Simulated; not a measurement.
# F6CsMnK, r2SCAN: a self-consistent calculation at fixed positions

Program: an electronic-structure code (development build), plane waves with its own PAW datasets. The cell is a crystal's, with a point defect. It was generated, and needn't be a real material.

## Input

Lengths are in Å, energies in eV and positions fractional. Keys for the starting density, mixing and convergence are left out.

```yaml
crystal:
  lattice:
    - [0.001658, 6.255966, -0.037853]
    - [6.266644, 0.001658, 0.040641]
    - [3.10436, 3.156559, -4.619163]
  atoms:
    - { symbol: F, position: [0.219096, 0.227022, 0.562901] }
    - { symbol: F, position: [0.783034, 0.78378, 0.432023] }
    - { symbol: F, position: [0.196659, 0.209551, 0.004282] }
    - { symbol: F, position: [0.22226, 0.799901, 0.981229] }
    - { symbol: F, position: [0.801221, 0.786474, 0.995776] }
    - { symbol: F, position: [0.797444, 0.2057, 0.99925] }
    - { symbol: Cs, position: [0.248809, 0.749824, 0.506255] }
    - { symbol: Mn, position: [0.983149, 0.992502, 0.001995] }
    - { symbol: K, position: [0.491488, 0.501456, 0.996374] }
kpoints:
  mp_grid: { grid: [4, 4, 4], shift: [0.0, 0.0, 0.0] }
magnetization:
  spin_polarized: false
scf:
  occupations: { method: fermi_dirac }
  lower_state_search: "off"
hamiltonian:
  pseudopotentials: { kind: paw }
  xc: r2scan
basis:
  ecutwfc: 500
```

## Result

- Free energy: -15996.7118 eV per cell, -1777.4124 eV per atom (its zero depends on the PAW datasets)
- Energy extrapolated to zero smearing: -15996.5133 eV per cell
- Valence electrons: 75
- k-points at the start of the run: 36
- Spin: not polarised

Electrons near each atom are the smooth valence density's integral over a sphere (radii in Å: F 0.96, Cs 1.40, Mn 1.40, K 1.40). The spheres may overlap, only waves up to 11 Å⁻¹ are summed, and the values aren't ionic charges.

| Atom | Electrons |
|---|---|
| F 1 | 6.67 |
| F 2 | 6.67 |
| F 3 | 6.69 |
| F 4 | 6.69 |
| F 5 | 6.74 |
| F 6 | 6.73 |
| Cs 7 | 6.69 |
| Mn 8 | 15.71 |
| K 9 | 7.86 |

Long-wave Fourier components of the smooth valence density, as its integral over the cell times exp(-iG·r), in electrons:

| h k l | d, Å | Re | Im |
|---|---|---|---|
| 0 1 0 | 5.218 | 14.9 | 6.45 |
| 1 0 1 | 5.209 | 16.2 | 6.50 |
| 0 1 1 | 5.155 | 14.3 | -5.42 |
| 1 0 0 | 5.151 | 15.4 | -5.23 |
| 0 0 1 | 4.620 | 27.1 | 0.81 |
| 1 1 1 | 4.429 | 27.8 | 1.50 |
| 1 -1 0 | 4.426 | 27.8 | 1.83 |
| 1 -1 1 | 3.224 | 10.6 | 0.14 |
| 1 1 0 | 3.198 | 10.2 | 1.19 |
| 1 1 2 | 3.196 | 10.2 | 1.96 |
| 1 -1 -1 | 3.168 | 9.90 | 1.98 |
| 0 2 1 | 3.133 | 10.3 | -0.34 |
| 2 0 1 | 3.128 | 11.1 | 3.14 |
| 0 1 -1 | 2.778 | 5.53 | -1.74 |

This state isn't known to be the ground state.
